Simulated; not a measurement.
# CsClO4, r2SCAN: a self-consistent calculation at fixed positions

Program: an electronic-structure code (development build), plane waves with its own PAW datasets. The cell is strained, with displaced atoms. It was generated, and needn't be a real material.

## Input

Lengths are in Å, energies in eV and positions fractional. Keys for the starting density, mixing and convergence are left out.

```yaml
crystal:
  lattice:
    - [-0.069596, 3.923455, 3.949263]
    - [3.854102, 0.029817, 3.84985]
    - [3.883473, 3.853413, 0.000446]
  atoms:
    - { symbol: Cs, position: [0.502089, 0.500289, 0.501061] }
    - { symbol: Cl, position: [0.993401, 0.003506, 0.009921] }
    - { symbol: O, position: [0.120462, 0.131253, 0.133302] }
    - { symbol: O, position: [0.613658, 0.119883, 0.13195] }
    - { symbol: O, position: [0.128473, 0.134844, 0.624368] }
    - { symbol: O, position: [0.13209, 0.621424, 0.125894] }
kpoints:
  mp_grid: { grid: [4, 4, 4], shift: [0.0, 0.5, 0.5] }
magnetization:
  spin_polarized: false
scf:
  occupations: { method: fermi_dirac, width: 0.133 }
  lower_state_search: "off"
hamiltonian:
  pseudopotentials: { kind: paw }
  xc: r2scan
basis:
  ecutwfc: 500
```

## Result

- Free energy: -9033.7881 eV per cell, -1505.6313 eV per atom (its zero depends on the PAW datasets)
- Energy extrapolated to zero smearing: -9033.7873 eV per cell
- Valence electrons: 40
- k-points at the start of the run: 32
- Spin: not polarised

Electrons near each atom are the smooth valence density's integral over a sphere (radii in Å: Cs 1.40, Cl 1.28, O 0.95). The spheres may overlap, only waves up to 11 Å⁻¹ are summed, and the values aren't ionic charges.

| Atom | Electrons |
|---|---|
| Cs 1 | 6.70 |
| Cl 2 | 7.23 |
| O 3 | 5.53 |
| O 4 | 5.48 |
| O 5 | 5.50 |
| O 6 | 5.53 |

Long-wave Fourier components of the smooth valence density, as its integral over the cell times exp(-iG·r), in electrons:

| h k l | d, Å | Re | Im |
|---|---|---|---|
| 1 0 0 | 4.586 | 6.37 | -7.63 |
| 1 1 1 | 4.479 | 6.69 | 7.40 |
| 0 0 1 | 4.477 | 6.32 | -8.04 |
| 0 1 0 | 4.433 | 6.39 | -7.82 |
| 0 1 1 | 3.902 | 8.45 | -0.34 |
| 1 1 0 | 3.897 | 7.88 | -0.02 |
| 1 0 1 | 3.872 | 8.28 | -0.17 |
| 1 0 -1 | 2.793 | 5.00 | 0.07 |
| 2 1 1 | 2.783 | 4.96 | -1.20 |
| 1 -1 0 | 2.762 | 4.89 | 0.71 |
| 1 1 2 | 2.735 | 4.82 | 0.38 |
| 1 2 1 | 2.724 | 4.69 | 0.02 |
| 0 1 -1 | 2.713 | 4.70 | 0.63 |
| 2 1 0 | 2.385 | -4.31 | -5.47 |

This state isn't known to be the ground state.
